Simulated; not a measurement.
# Ca3Li3Pb3, r2SCAN: a self-consistent calculation at fixed positions

Program: an electronic-structure code (development build), plane waves with its own PAW datasets. The cell is strained, with displaced atoms. It was generated, and needn't be a real material.

## Input

Lengths are in Å, energies in eV and positions fractional. Keys for the starting density, mixing and convergence are left out.

```yaml
crystal:
  lattice:
    - [2.488755, 4.330288, 0.005485]
    - [-2.644353, 4.420123, -0.000968]
    - [0.014377, 0.00581, 11.05642]
  atoms:
    - { symbol: Ca, position: [0.978017, 0.971738, 0.331835] }
    - { symbol: Ca, position: [0.960124, 0.068412, 0.657448] }
    - { symbol: Ca, position: [0.950856, 0.994246, 0.983343] }
    - { symbol: Li, position: [0.659252, 0.685677, 0.220849] }
    - { symbol: Li, position: [0.763513, 0.630535, 0.799203] }
    - { symbol: Li, position: [0.34946, 0.344596, 0.525178] }
    - { symbol: Pb, position: [0.328308, 0.290383, 0.163753] }
    - { symbol: Pb, position: [0.331802, 0.366593, 0.830555] }
    - { symbol: Pb, position: [0.676547, 0.646826, 0.520375] }
kpoints:
  mp_grid: { grid: [4, 4, 2], shift: [0.5, 0.0, 0.0] }
magnetization:
  spin_polarized: false
scf:
  occupations: { method: gaussian, width: 0.2381 }
  lower_state_search: "off"
hamiltonian:
  pseudopotentials: { kind: paw }
  xc: r2scan
basis:
  ecutwfc: 500
```

## Result

- Free energy: -41847.2571 eV per cell, -4649.6952 eV per atom (its zero depends on the PAW datasets)
- Energy extrapolated to zero smearing: -41847.2143 eV per cell
- Valence electrons: 81
- k-points at the start of the run: 16
- Spin: not polarised

Electrons near each atom are the smooth valence density's integral over a sphere (radii in Å: Ca 1.40, Li 1.40, Pb 1.40). The spheres may overlap, only waves up to 11 Å⁻¹ are summed, and the values aren't ionic charges.

| Atom | Electrons |
|---|---|
| Ca 1 | 8.34 |
| Ca 2 | 8.42 |
| Ca 3 | 8.33 |
| Li 4 | 2.58 |
| Li 5 | 2.73 |
| Li 6 | 2.60 |
| Pb 7 | 12.08 |
| Pb 8 | 12.15 |
| Pb 9 | 12.17 |

Long-wave Fourier components of the smooth valence density, as its integral over the cell times exp(-iG·r), in electrons:

| h k l | d, Å | Re | Im |
|---|---|---|---|
| 0 0 1 | 11.056 | -1.76 | 2.96 |
| 0 0 2 | 5.528 | -1.80 | -2.40 |
| 0 1 0 | 4.495 | 1.41 | -9.12 |
| 1 1 0 | 4.373 | 1.46 | 9.69 |
| 1 0 0 | 4.359 | 4.10 | -1.45 |
| 0 1 -1 | 4.167 | 0.68 | -7.42 |
| 0 1 1 | 4.162 | 3.56 | -17.7 |
| 1 1 1 | 4.068 | -0.84 | 18.9 |
| 1 1 -1 | 4.065 | -1.90 | 12.9 |
| 1 0 1 | 4.059 | -1.67 | -13.2 |
| 1 0 -1 | 4.051 | 2.07 | -14.5 |
| 0 0 3 | 3.686 | -12.5 | 7.18 |
| 0 1 -2 | 3.491 | 4.70 | 10.8 |
| 0 1 2 | 3.485 | -3.80 | 9.77 |

This state isn't known to be the ground state.
